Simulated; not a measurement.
# O7Li2Ta2Er, a composed functional: a self-consistent calculation at fixed positions

Program: an electronic-structure code (development build), plane waves with its own PAW datasets. The cell is a known structure type with other elements put in, then strained and with its atoms displaced. It was generated, and needn't be a real material.

## Input

Lengths are in Å, energies in eV and positions fractional. Keys for the starting density, mixing and convergence are left out.

```yaml
crystal:
  lattice:
    - [0.019469, 3.88224, 0.002959]
    - [3.876724, 0.019469, 0.012918]
    - [1.916683, 1.943658, -9.469341]
  atoms:
    - { symbol: O, position: [0.275557, 0.284819, 0.426968] }
    - { symbol: O, position: [0.718043, 0.705561, 0.570176] }
    - { symbol: O, position: [0.495676, 0.519056, 0.995609] }
    - { symbol: Li, position: [0.762844, 0.254119, 0.494278] }
    - { symbol: Li, position: [0.236047, 0.735321, 0.501541] }
    - { symbol: O, position: [0.597304, 0.109583, 0.804863] }
    - { symbol: O, position: [0.09553, 0.617833, 0.802379] }
    - { symbol: O, position: [0.395182, 0.900258, 0.203047] }
    - { symbol: O, position: [0.898674, 0.384707, 0.203367] }
    - { symbol: Ta, position: [0.400202, 0.402489, 0.22351] }
    - { symbol: Ta, position: [0.611885, 0.60531, 0.774234] }
    - { symbol: Er, position: [0.99015, 0.003572, 0.001506] }
kpoints:
  mp_grid: { grid: [5, 5, 2], shift: [0.0, 0.0, 0.5] }
magnetization:
  spin_polarized: false
scf:
  occupations: { method: gaussian, width: 0.225 }
  lower_state_search: "off"
hamiltonian:
  pseudopotentials: { kind: paw }
  xc: { exchange: { slater: 0.77, pbe: 0.23 }, correlation: lda }
basis:
  ecutwfc: 420
```

## Result

- Free energy: -35791.9508 eV per cell, -2982.6626 eV per atom (its zero depends on the PAW datasets)
- Energy extrapolated to zero smearing: -35791.6961 eV per cell
- Valence electrons: 96
- k-points at the start of the run: 25
- Spin: not polarised

Electrons near each atom are the smooth valence density's integral over a sphere (radii in Å: O 0.95, Li 1.40, Ta 1.40, Er 1.40). The spheres may overlap, only waves up to 11 Å⁻¹ are summed, and the values aren't ionic charges.

| Atom | Electrons |
|---|---|
| O 1 | 5.72 |
| O 2 | 5.72 |
| O 3 | 5.72 |
| Li 4 | 3.26 |
| Li 5 | 3.26 |
| O 6 | 5.82 |
| O 7 | 5.81 |
| O 8 | 5.82 |
| O 9 | 5.82 |
| Ta 10 | 12.11 |
| Ta 11 | 12.08 |
| Er 12 | 19.91 |

Long-wave Fourier components of the smooth valence density, as its integral over the cell times exp(-iG·r), in electrons:

| h k l | d, Å | Re | Im |
|---|---|---|---|
| 0 0 1 | 9.477 | 21.6 | -0.33 |
| 0 0 2 | 4.739 | -0.28 | 0.72 |
| 1 0 0 | 3.804 | -2.59 | 1.30 |
| 0 1 0 | 3.803 | -3.72 | 0.28 |
| 1 0 1 | 3.802 | -3.49 | 0.90 |
| 0 1 1 | 3.793 | -2.25 | -0.17 |
| 0 1 -1 | 3.314 | 24.5 | 0.51 |
| 1 0 -1 | 3.310 | 22.8 | 0.90 |
| 1 0 2 | 3.305 | 24.7 | 0.32 |
| 0 1 2 | 3.294 | 24.1 | -0.01 |
| 0 0 3 | 3.159 | -7.53 | 0.58 |
| 1 1 1 | 2.757 | 17.7 | 0.16 |
| 1 -1 0 | 2.729 | 17.5 | 0.94 |
| 0 1 -2 | 2.719 | 12.2 | 0.25 |

This state isn't known to be the ground state.
